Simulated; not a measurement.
# Os2Si2Na2, a composed functional: a self-consistent calculation at fixed positions

Program: an electronic-structure code (development build), plane waves with its own PAW datasets. The cell is a known structure type with other elements put in, at an estimated volume. It was generated, and needn't be a real material.

## Input

Lengths are in Å, energies in eV and positions fractional. Keys for the starting density, mixing and convergence are left out.

```yaml
crystal:
  lattice:
    - [4.11098033, 0.0, 0.0]
    - [0.0, 4.11098033, 0.0]
    - [0.0, 0.0, 7.33613614]
  atoms:
    - { symbol: Os, position: [0.75, 0.25, 0.0], spin: 2.0 }
    - { symbol: Os, position: [0.25, 0.75, 0.0], spin: 2.0 }
    - { symbol: Si, position: [0.25, 0.25, 0.223] }
    - { symbol: Si, position: [0.75, 0.75, 0.777] }
    - { symbol: Na, position: [0.25, 0.25, 0.622] }
    - { symbol: Na, position: [0.75, 0.75, 0.378] }
kpoints:
  mp_grid: { grid: [5, 5, 3], shift: [0, 0, 0] }
magnetization:
  spin_polarized: true
scf:
  occupations: { method: fermi_dirac }
hamiltonian:
  pseudopotentials: { kind: paw }
  xc:
    exchange: pbe
    correlation: pbe
    exx: { coeff: 0.443, omega: 0.285 }
basis:
  ecutwfc: 420
```

## Result

- Free energy: -27019.2972 eV per cell, -4503.2162 eV per atom (its zero depends on the PAW datasets)
- Energy extrapolated to zero smearing: -27019.2818 eV per cell
- Valence electrons: 58
- k-points at the start of the run: 12
- Spin: collinear
- Total spin moment of the cell: about 1.9 μB

Electrons near each atom are the smooth valence density's integral over a sphere (radii in Å: Os 1.40, Si 1.40, Na 1.40). The spheres may overlap, only waves up to 11 Å⁻¹ are summed, and the values aren't ionic charges. The spin moments are the program's own, from other spheres that don't overlap.

| Atom | Electrons | Spin moment, μB |
|---|---|---|
| Os 1 | 14.63 | 1.20 |
| Os 2 | 14.63 | 1.20 |
| Si 3 | 3.29 | -0.17 |
| Si 4 | 3.29 | -0.17 |
| Na 5 | 8.30 | -0.02 |
| Na 6 | 8.30 | -0.02 |

Long-wave Fourier components of the smooth valence density, as its integral over the cell times exp(-iG·r), in electrons:

| h k l | d, Å | Re | Im |
|---|---|---|---|
| 0 0 1 | 7.336 | 18.0 | 0.00 |
| 0 0 2 | 3.668 | 18.8 | 0.00 |
| 0 1 1 | 3.586 | 6.70 | 0.00 |
| 0 1 -1 | 3.586 | -6.70 | 0.00 |
| 1 0 1 | 3.586 | 6.70 | 0.00 |
| 1 0 -1 | 3.586 | -6.70 | 0.00 |
| 1 1 0 | 2.907 | 2.35 | 0.00 |
| 1 -1 0 | 2.907 | -2.35 | 0.00 |
| 0 1 2 | 2.737 | -13.2 | 0.00 |
| 0 1 -2 | 2.737 | 13.2 | 0.00 |
| 1 0 2 | 2.737 | -13.2 | 0.00 |
| 1 0 -2 | 2.737 | 13.2 | 0.00 |
| 1 1 1 | 2.703 | 25.1 | 0.00 |
| 1 1 -1 | 2.703 | 25.1 | 0.00 |

This state isn't known to be the ground state.
